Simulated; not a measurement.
# ZrNi3, r2SCAN +U: a self-consistent calculation at fixed positions

Program: an electronic-structure code (development build), plane waves with its own PAW datasets. The cell is a known structure type with other elements put in, at an estimated volume. It was generated, and needn't be a real material.

## Input

Lengths are in Å, energies in eV and positions fractional. Keys for the starting density, mixing and convergence are left out.

```yaml
crystal:
  lattice:
    - [3.748773, 0.0, 0.0]
    - [0.0, 3.748773, 0.0]
    - [0.0, 0.0, 3.748773]
  atoms:
    - { symbol: Zr, position: [0.0, 0.0, 0.0] }
    - { symbol: Ni, position: [0.0, 0.5, 0.5] }
    - { symbol: Ni, position: [0.5, 0.0, 0.5] }
    - { symbol: Ni, position: [0.5, 0.5, 0.0] }
kpoints:
  mp_grid: { grid: [5, 5, 5], shift: [0.0, 0.0, 0.0] }
magnetization:
  spin_polarized: false
scf:
  occupations: { method: fermi_dirac }
  lower_state_search: "off"
hamiltonian:
  pseudopotentials: { kind: paw }
  xc: r2scan
  hubbard: { projectors: atomic, sites: [{ species: Ni, l: d, u_eff: 5.51 }] }
basis:
  ecutwfc: 500
```

## Result

- Free energy: -21726.3164 eV per cell, -5431.5791 eV per atom (its zero depends on the PAW datasets)
- Energy extrapolated to zero smearing: -21726.3000 eV per cell
- Valence electrons: 66
- k-points at the start of the run: 10
- Spin: not polarised

Electrons near each atom are the smooth valence density's integral over a sphere (radii in Å: Zr 1.40, Ni 1.38). The spheres may overlap, only waves up to 11 Å⁻¹ are summed, and the values aren't ionic charges.

| Atom | Electrons |
|---|---|
| Zr 1 | 10.17 |
| Ni 2 | 17.95 |
| Ni 3 | 17.95 |
| Ni 4 | 17.95 |

Eigenvalues of the Hubbard occupation matrices (for one spin):

- Ni 2 3d: 0.91 0.91 0.91 0.95 0.96
- Ni 3 3d: 0.91 0.91 0.91 0.95 0.96
- Ni 4 3d: 0.91 0.91 0.91 0.95 0.96

Long-wave Fourier components of the smooth valence density, as the integral over the cell of the density times exp(-iG·r), in electrons:

| h k l | d, Å | Re | Im |
|---|---|---|---|
| 0 0 1 | 3.749 | -7.71 | 0.00 |
| 0 1 0 | 3.749 | -7.71 | 0.00 |
| 1 0 0 | 3.749 | -7.71 | 0.00 |
| 0 1 1 | 2.651 | -7.84 | 0.00 |
| 0 1 -1 | 2.651 | -7.84 | 0.00 |
| 1 0 1 | 2.651 | -7.84 | 0.00 |
| 1 0 -1 | 2.651 | -7.84 | 0.00 |
| 1 1 0 | 2.651 | -7.84 | 0.00 |
| 1 -1 0 | 2.651 | -7.84 | 0.00 |
| 1 1 1 | 2.164 | 37.3 | 0.00 |
| 1 1 -1 | 2.164 | 37.3 | 0.00 |
| 1 -1 1 | 2.164 | 37.3 | 0.00 |
| 1 -1 -1 | 2.164 | 37.3 | 0.00 |
| 0 0 2 | 1.874 | 32.6 | 0.00 |

This state isn't known to be the ground state. Spin polarisation was switched off, and a magnetic state may lie much lower.
